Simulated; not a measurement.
# Ni2O2, PBE: a self-consistent calculation at fixed positions

Program: an electronic-structure code (development build), plane waves with its own PAW datasets. The cell is a known structure type with other elements put in, at an estimated volume. It was generated, and needn't be a real material.

## Input

Lengths are in Å, energies in eV and positions fractional. Keys for the starting density, mixing and convergence are left out.

```yaml
crystal:
  lattice:
    - [4.15113848, 2.07556924, 2.07556924]
    - [2.07556924, 4.15113848, 2.07556924]
    - [2.07556924, 2.07556924, 4.15113848]
  symmetry: { detect: false, time_reversal: true }
  atoms:
    - { symbol: Ni, position: [0.0, 0.0, 0.0], spin: 2.0 }
    - { symbol: Ni, position: [0.5, 0.5, 0.5], spin: 2.0 }
    - { symbol: O, position: [0.25, 0.25, 0.25] }
    - { symbol: O, position: [0.75, 0.75, 0.75] }
kpoints:
  mp_grid: { grid: [7, 7, 7], shift: [0.5, 0.5, 0.5] }
magnetization:
  spin_polarized: true
scf:
  occupations: { method: gaussian, width: 0.0375 }
hamiltonian:
  pseudopotentials: { kind: paw }
  xc: pbe
basis:
  ecutwfc: 420
```

## Result

- Free energy: -12811.8612 eV per cell, -3202.9653 eV per atom (its zero depends on the PAW datasets)
- Energy extrapolated to zero smearing: -12811.8612 eV per cell
- Valence electrons: 48
- k-points at the start of the run: 172
- Spin: collinear
- Total spin moment of the cell: about 0.0 μB

Electrons near each atom are the smooth valence density's integral over a sphere (radii in Å: Ni 1.38, O 0.95). The spheres may overlap, only waves up to 11 Å⁻¹ are summed, and the values aren't ionic charges. The spin moments are the program's own, from other spheres that don't overlap.

| Atom | Electrons | Spin moment, μB |
|---|---|---|
| Ni 1 | 17.81 | -1.35 |
| Ni 2 | 17.81 | 1.35 |
| O 3 | 5.69 | 0.00 |
| O 4 | 5.69 | 0.00 |

Long-wave Fourier components of the smooth valence density, as its integral over the cell times exp(-iG·r), in electrons:

| h k l | d, Å | Re | Im |
|---|---|---|---|
| 0 1 1 | 2.397 | 16.5 | 0.00 |
| 1 1 0 | 2.397 | 16.5 | 0.00 |
| 2 2 2 | 2.397 | 16.5 | 0.00 |
| 1 0 1 | 2.397 | 16.5 | 0.00 |
| 1 2 1 | 2.076 | 27.9 | 0.00 |
| 2 1 1 | 2.076 | 27.9 | 0.00 |
| 1 1 2 | 2.076 | 27.9 | 0.00 |
| 1 0 -1 | 1.468 | 18.7 | 0.00 |
| 3 3 2 | 1.468 | 18.7 | 0.00 |
| 0 1 -1 | 1.468 | 18.7 | 0.00 |
| 1 -1 0 | 1.468 | 18.7 | 0.00 |
| 2 3 3 | 1.468 | 18.7 | 0.00 |
| 3 2 3 | 1.468 | 18.7 | 0.00 |
| 3 2 1 | 1.252 | 9.92 | 0.00 |

This state isn't known to be the ground state.
